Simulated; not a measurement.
# Se2HoRb, PBE: a self-consistent calculation at fixed positions

Program: an electronic-structure code (development build), plane waves with its own PAW datasets. The cell is disordered. It was generated, and needn't be a real material.

## Input

Lengths are in Å, energies in eV and positions fractional. Keys for the starting density, mixing and convergence are left out.

```yaml
crystal:
  lattice:
    - [4.395034, -0.351801, 0.058204]
    - [0.009632, 5.027298, 0.369059]
    - [-0.866384, -0.000896, 5.419013]
  atoms:
    - { symbol: Se, position: [0.601473, 0.630287, 0.493327] }
    - { symbol: Se, position: [0.113605, 0.806233, 0.001731] }
    - { symbol: Ho, position: [0.551114, 0.383991, 0.009262] }
    - { symbol: Rb, position: [0.10391, 0.109574, 0.480361] }
kpoints:
  mp_grid: { grid: [4, 4, 4], shift: [0.5, 0.5, 0.0] }
magnetization:
  spin_polarized: false
scf:
  occupations: { method: fermi_dirac, width: 0.06 }
  lower_state_search: "off"
hamiltonian:
  pseudopotentials: { kind: paw }
  xc: pbe
basis:
  ecutwfc: 420
```

## Result

- Free energy: -25526.0142 eV per cell, -6381.5036 eV per atom (its zero depends on the PAW datasets)
- Energy extrapolated to zero smearing: -25525.8065 eV per cell
- Valence electrons: 62
- k-points at the start of the run: 32
- Spin: not polarised

Electrons near each atom are the smooth valence density's integral over a sphere (radii in Å: Se 1.40, Ho 1.40, Rb 1.40). The spheres may overlap, only waves up to 11 Å⁻¹ are summed, and the values aren't ionic charges.

| Atom | Electrons |
|---|---|
| Se 1 | 14.96 |
| Se 2 | 14.94 |
| Ho 3 | 18.85 |
| Rb 4 | 7.55 |

Long-wave Fourier components of the smooth valence density, as its integral over the cell times exp(-iG·r), in electrons:

| h k l | d, Å | Re | Im |
|---|---|---|---|
| 0 0 1 | 5.420 | 10.9 | -2.60 |
| 0 1 0 | 5.016 | -12.7 | 7.58 |
| 1 0 0 | 4.354 | -11.6 | 0.77 |
| 0 1 1 | 3.800 | -3.29 | -3.80 |
| 1 0 -1 | 3.652 | 0.41 | -8.01 |
| 0 1 -1 | 3.574 | -2.10 | -4.72 |
| 1 -1 0 | 3.403 | 19.6 | -21.5 |
| 1 0 1 | 3.184 | 0.88 | -6.44 |
| 1 1 0 | 3.184 | 25.3 | -4.55 |
| 1 -1 -1 | 3.100 | -11.5 | -23.2 |
| 1 1 -1 | 2.824 | 19.6 | 25.2 |
| 0 0 2 | 2.710 | 36.4 | 0.04 |
| 1 -1 1 | 2.704 | -11.5 | -23.7 |
| 1 1 1 | 2.673 | 17.9 | 22.3 |

This state isn't known to be the ground state.
